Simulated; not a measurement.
# Ti5Se8Tl, LDA: a self-consistent calculation at fixed positions

Program: an electronic-structure code (development build), plane waves with its own PAW datasets. The cell is strained, with displaced atoms. It was generated, and needn't be a real material.

## Input

Lengths are in Å, energies in eV and positions fractional. Keys for the starting density, mixing and convergence are left out.

```yaml
crystal:
  lattice:
    - [0.008214, 3.606897, 2.3e-05]
    - [9.510432, -1.781932, -0.020984]
    - [2.273157, 0.00504, -8.887142]
  atoms:
    - { symbol: Ti, position: [0.167007, 0.2985, 0.521585] }
    - { symbol: Ti, position: [0.905526, 0.692385, 0.47519] }
    - { symbol: Ti, position: [0.76788, 0.591359, 0.848146] }
    - { symbol: Ti, position: [0.235706, 0.405836, 0.147358] }
    - { symbol: Se, position: [0.658887, 0.319534, 0.986949] }
    - { symbol: Se, position: [0.412028, 0.673397, 0.991221] }
    - { symbol: Se, position: [0.94887, 0.854951, 0.679773] }
    - { symbol: Se, position: [0.124883, 0.130632, 0.320406] }
    - { symbol: Ti, position: [0.503669, 0.038762, 0.47623] }
    - { symbol: Se, position: [0.301689, 0.501478, 0.685544] }
    - { symbol: Se, position: [0.732183, 0.461353, 0.358594] }
    - { symbol: Se, position: [0.571019, 0.175695, 0.647783] }
    - { symbol: Se, position: [0.403134, 0.811426, 0.326377] }
    - { symbol: Tl, position: [0.983176, 0.001243, 0.017479] }
kpoints:
  mp_grid: { grid: [5, 2, 2], shift: [0.5, 0.5, 0.0] }
magnetization:
  spin_polarized: false
scf:
  occupations: { method: fermi_dirac, width: 0.0132 }
  lower_state_search: "off"
hamiltonian:
  pseudopotentials: { kind: paw }
  xc: lda
basis:
  ecutwfc: 420
```

## Result

- Free energy: -66476.4088 eV per cell, -4748.3149 eV per atom (its zero depends on the PAW datasets)
- Energy extrapolated to zero smearing: -66476.4030 eV per cell
- Valence electrons: 201
- k-points at the start of the run: 10
- Spin: not polarised

Electrons near each atom are the smooth valence density's integral over a sphere (radii in Å: Ti 1.40, Se 1.40, Tl 1.40). The spheres may overlap, only waves up to 11 Å⁻¹ are summed, and the values aren't ionic charges.

| Atom | Electrons |
|---|---|
| Ti 1 | 11.30 |
| Ti 2 | 11.00 |
| Ti 3 | 11.20 |
| Ti 4 | 10.82 |
| Se 5 | 15.06 |
| Se 6 | 15.20 |
| Se 7 | 14.99 |
| Se 8 | 15.38 |
| Ti 9 | 11.40 |
| Se 10 | 15.10 |
| Se 11 | 15.16 |
| Se 12 | 15.47 |
| Se 13 | 15.23 |
| Tl 14 | 11.11 |

Long-wave Fourier components of the smooth valence density, as the integral over the cell of the density times exp(-iG·r), in electrons:

| h k l | d, Å | Re | Im |
|---|---|---|---|
| 0 1 0 | 9.213 | -14.4 | -5.60 |
| 0 0 1 | 8.882 | -22.5 | 0.00 |
| 0 1 1 | 7.382 | -22.9 | -1.09 |
| 0 1 -1 | 5.720 | -8.45 | 11.8 |
| 0 2 0 | 4.606 | -2.44 | -1.82 |
| 0 2 1 | 4.584 | 11.8 | 3.06 |
| 0 1 2 | 4.460 | -14.6 | -11.8 |
| 0 0 2 | 4.441 | 16.4 | 6.01 |
| 0 2 -1 | 3.726 | -6.82 | 2.61 |
| 0 2 2 | 3.691 | -0.45 | -6.12 |
| 0 1 -2 | 3.659 | 15.2 | -1.42 |
| 1 0 0 | 3.543 | -10.5 | -3.57 |
| 1 -1 0 | 3.537 | 12.3 | -8.78 |
| 1 0 1 | 3.346 | -18.4 | 4.80 |

This state isn't known to be the ground state.
